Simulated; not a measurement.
# Na6O5Pb, a composed functional: a self-consistent calculation at fixed positions

Program: an electronic-structure code (development build), plane waves with its own PAW datasets. The cell is a known structure type with other elements put in, at an estimated volume, with no exact symmetry. It was generated, and needn't be a real material.

## Input

Lengths are in Å, energies in eV and positions fractional. Keys for the starting density, mixing and convergence are left out.

```yaml
crystal:
  lattice:
    - [-0.0300556, -0.06584795, 5.66572341]
    - [3.73481189, -3.85284291, 2.85773586]
    - [3.82930684, 3.91728226, -2.89950933]
  atoms:
    - { symbol: Na, position: [0.275154, 0.021816, 0.590208] }
    - { symbol: Na, position: [0.274176, 0.448925, 0.004407] }
    - { symbol: Na, position: [0.642575, 0.025492, 0.439446] }
    - { symbol: Na, position: [0.667981, 0.586873, 0.982623] }
    - { symbol: O, position: [0.036721, 0.220855, 0.309329] }
    - { symbol: O, position: [0.292391, 0.774519, 0.269225] }
    - { symbol: O, position: [0.970892, 0.724798, 0.701327] }
    - { symbol: O, position: [0.729253, 0.297662, 0.705211] }
    - { symbol: O, position: [0.432979, 0.034976, 0.989466] }
    - { symbol: Na, position: [0.741139, 0.488745, 0.510747] }
    - { symbol: Na, position: [0.234069, 0.519376, 0.495688] }
    - { symbol: Pb, position: [0.087825, 0.010642, 0.036828] }
kpoints:
  mp_grid: { grid: [4, 4, 4], shift: [0.0, 0.0, 0.0] }
magnetization:
  spin_polarized: false
scf:
  occupations: { method: tetrahedron }
  lower_state_search: "off"
hamiltonian:
  pseudopotentials: { kind: paw }
  xc: { exchange: { slater: 0.9, rpw86: 0.1 }, correlation: pbesol }
basis:
  ecutwfc: 420
```

## Result

- Free energy: -23091.1261 eV per cell, -1924.2605 eV per atom (its zero depends on the PAW datasets)
- Valence electrons: 98
- k-points at the start of the run: 36
- Spin: not polarised

Electrons near each atom are the smooth valence density's integral over a sphere (radii in Å: Na 1.40, O 0.95, Pb 1.40). The spheres may overlap, only waves up to 11 Å⁻¹ are summed, and the values aren't ionic charges.

| Atom | Electrons |
|---|---|
| Na 1 | 8.95 |
| Na 2 | 8.56 |
| Na 3 | 8.65 |
| Na 4 | 8.45 |
| O 5 | 5.71 |
| O 6 | 5.76 |
| O 7 | 5.52 |
| O 8 | 5.57 |
| O 9 | 5.53 |
| Na 10 | 8.98 |
| Na 11 | 8.58 |
| Pb 12 | 12.77 |

Long-wave Fourier components of the smooth valence density, as the integral over the cell of the density times exp(-iG·r), in electrons:

| h k l | d, Å | Re | Im |
|---|---|---|---|
| 0 0 1 | 5.442 | -3.76 | 0.25 |
| 0 1 0 | 5.352 | 1.50 | -2.13 |
| 1 1 -1 | 4.615 | 8.55 | -2.78 |
| 1 0 -1 | 4.557 | 9.49 | -7.70 |
| 1 0 0 | 4.513 | 1.68 | -9.99 |
| 1 1 0 | 4.511 | 4.81 | -11.1 |
| 0 1 -1 | 3.851 | 3.02 | 7.63 |
| 0 1 1 | 3.781 | 2.60 | -2.87 |
| 1 1 -2 | 2.984 | -3.65 | 3.76 |
| 1 0 -2 | 2.952 | -4.34 | 0.57 |
| 1 2 -1 | 2.941 | 5.16 | 2.12 |
| 1 0 1 | 2.916 | -7.52 | -6.49 |
| 1 1 1 | 2.901 | -0.58 | -6.67 |
| 1 -1 0 | 2.900 | -1.67 | -7.34 |

This state isn't known to be the ground state.
